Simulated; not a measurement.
# In4As4Ca2, a composed functional: a self-consistent calculation at fixed positions

Program: an electronic-structure code (development build), plane waves with its own PAW datasets. The cell is a known structure type with other elements put in, at an estimated volume, with no exact symmetry. It was generated, and needn't be a real material.

## Input

Lengths are in Å, energies in eV and positions fractional. Keys for the starting density, mixing and convergence are left out.

```yaml
crystal:
  lattice:
    - [4.36255661, 0.002361, -0.04019133]
    - [-2.17923405, 3.49061296, -0.12740892]
    - [-0.17174508, -0.72782393, 17.88284456]
  atoms:
    - { symbol: In, position: [0.318289, 0.665999, 0.177971] }
    - { symbol: In, position: [0.672439, 0.341667, 0.672406] }
    - { symbol: In, position: [0.336997, 0.657717, 0.320637] }
    - { symbol: In, position: [0.673716, 0.350488, 0.825188] }
    - { symbol: As, position: [0.32618, 0.651765, 0.601738] }
    - { symbol: As, position: [0.641504, 0.312533, 0.104151] }
    - { symbol: As, position: [0.318793, 0.674428, 0.898139] }
    - { symbol: As, position: [0.68186, 0.361364, 0.390365] }
    - { symbol: Ca, position: [0.004225, 0.020262, 0.001743] }
    - { symbol: Ca, position: [0.010339, 0.964031, 0.498194] }
kpoints:
  mp_grid: { grid: [5, 5, 1], shift: [0.0, 0.0, 0.0] }
magnetization:
  spin_polarized: false
scf:
  occupations: { method: cold, width: 0.0649 }
  lower_state_search: "off"
hamiltonian:
  pseudopotentials: { kind: paw }
  xc: { exchange: r2scan, correlation: pbe }
basis:
  ecutwfc: 500
```

## Result

- Free energy: -45552.8324 eV per cell, -4555.2832 eV per atom (its zero depends on the PAW datasets)
- Energy extrapolated to zero smearing: -45552.8324 eV per cell
- Valence electrons: 132
- k-points at the start of the run: 13
- Spin: not polarised

Electrons near each atom are the smooth valence density's integral over a sphere (radii in Å: In 1.40, As 1.40, Ca 1.40). The spheres may overlap, only waves up to 11 Å⁻¹ are summed, and the values aren't ionic charges.

| Atom | Electrons |
|---|---|
| In 1 | 11.46 |
| In 2 | 11.42 |
| In 3 | 11.49 |
| In 4 | 11.39 |
| As 5 | 14.20 |
| As 6 | 14.17 |
| As 7 | 14.17 |
| As 8 | 14.21 |
| Ca 9 | 8.37 |
| Ca 10 | 8.39 |

Long-wave Fourier components of the smooth valence density, as its integral over the cell times exp(-iG·r), in electrons:

| h k l | d, Å | Re | Im |
|---|---|---|---|
| 0 0 1 | 17.834 | 0.25 | -1.33 |
| 0 0 2 | 8.917 | 3.99 | -0.10 |
| 0 0 3 | 5.945 | 1.21 | 2.53 |
| 0 0 4 | 4.458 | -39.3 | -1.83 |
| 1 -1 0 | 3.697 | -27.3 | -2.89 |
| 1 0 0 | 3.697 | -25.7 | -1.82 |
| 1 0 -1 | 3.664 | 2.28 | -2.72 |
| 1 -1 1 | 3.640 | 1.16 | 1.01 |
| 1 -1 -1 | 3.600 | -5.32 | 1.63 |
| 1 0 1 | 3.578 | -4.64 | 0.13 |
| 0 0 5 | 3.567 | -0.17 | 0.84 |
| 1 0 -2 | 3.490 | 18.2 | -3.58 |
| 0 1 0 | 3.483 | -29.4 | 1.24 |
| 0 1 -1 | 3.473 | 0.92 | -2.41 |

This state isn't known to be the ground state.
